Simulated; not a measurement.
# Pd12Hf4, PBE: a self-consistent calculation at fixed positions

Program: an electronic-structure code (development build), plane waves with its own PAW datasets. The cell is strained, with displaced atoms. It was generated, and needn't be a real material.

## Input

Lengths are in Å, energies in eV and positions fractional. Keys for the starting density, mixing and convergence are left out.

```yaml
crystal:
  lattice:
    - [2.856579, 4.849088, 0.017903]
    - [-2.714258, 4.766919, 0.010454]
    - [0.012237, 0.026897, 9.164375]
  atoms:
    - { symbol: Pd, position: [0.508373, 0.489631, 0.993186] }
    - { symbol: Pd, position: [0.503089, 0.013841, 0.487543] }
    - { symbol: Pd, position: [0.009455, 0.490811, 0.006592] }
    - { symbol: Pd, position: [0.488394, 0.50887, 0.475189] }
    - { symbol: Pd, position: [0.499473, 0.999463, 0.997025] }
    - { symbol: Pd, position: [0.949393, 0.536762, 0.490509] }
    - { symbol: Pd, position: [0.869221, 0.818795, 0.256494] }
    - { symbol: Pd, position: [0.189922, 0.664069, 0.752245] }
    - { symbol: Pd, position: [0.300422, 0.885836, 0.254094] }
    - { symbol: Pd, position: [0.14704, 0.169158, 0.761921] }
    - { symbol: Pd, position: [0.812005, 0.350608, 0.25808] }
    - { symbol: Pd, position: [0.659268, 0.162079, 0.74031] }
    - { symbol: Hf, position: [0.358267, 0.339411, 0.242578] }
    - { symbol: Hf, position: [0.692705, 0.639384, 0.751078] }
    - { symbol: Hf, position: [0.992062, 0.994154, 0.000753] }
    - { symbol: Hf, position: [0.980403, 0.00235, 0.496393] }
kpoints:
  mp_grid: { grid: [4, 4, 2], shift: [0.5, 0.5, 0.5] }
magnetization:
  spin_polarized: false
scf:
  occupations: { method: fermi_dirac }
  lower_state_search: "off"
hamiltonian:
  pseudopotentials: { kind: paw }
  xc: pbe
basis:
  ecutwfc: 420
```

## Result

- Free energy: -146571.0373 eV per cell, -9160.6898 eV per atom (its zero depends on the PAW datasets)
- Energy extrapolated to zero smearing: -146570.9895 eV per cell
- Valence electrons: 320
- k-points at the start of the run: 16
- Spin: not polarised

Electrons near each atom are the smooth valence density's integral over a sphere (radii in Å: Pd 1.40, Hf 1.40). The spheres may overlap, only waves up to 11 Å⁻¹ are summed, and the values aren't ionic charges.

| Atom | Electrons |
|---|---|
| Pd 1 | 17.56 |
| Pd 2 | 17.56 |
| Pd 3 | 17.55 |
| Pd 4 | 17.62 |
| Pd 5 | 17.51 |
| Pd 6 | 17.60 |
| Pd 7 | 17.66 |
| Pd 8 | 17.50 |
| Pd 9 | 17.60 |
| Pd 10 | 17.53 |
| Pd 11 | 17.64 |
| Pd 12 | 17.53 |
| Hf 13 | 24.20 |
| Hf 14 | 24.08 |
| Hf 15 | 24.10 |
| Hf 16 | 24.16 |

Long-wave Fourier components of the smooth valence density, as its integral over the cell times exp(-iG·r), in electrons:

| h k l | d, Å | Re | Im |
|---|---|---|---|
| 0 0 1 | 9.164 | 0.05 | -5.36 |
| 1 0 0 | 4.882 | 8.99 | 8.29 |
| 1 1 0 | 4.806 | 13.2 | 5.58 |
| 0 1 0 | 4.758 | 4.55 | -1.71 |
| 0 0 2 | 4.582 | -0.63 | 12.5 |
| 1 0 1 | 4.318 | -12.1 | -6.84 |
| 1 0 -1 | 4.299 | 13.3 | -10.3 |
| 1 1 1 | 4.267 | 13.1 | -3.23 |
| 1 1 -1 | 4.246 | -15.8 | 0.62 |
| 0 1 1 | 4.224 | -11.2 | -6.25 |
| 0 1 -1 | 4.222 | 8.81 | -2.47 |
| 1 0 2 | 3.350 | 14.8 | 3.42 |
| 1 0 -2 | 3.332 | 15.2 | 7.93 |
| 1 1 2 | 3.326 | 16.8 | 6.15 |

This state isn't known to be the ground state.
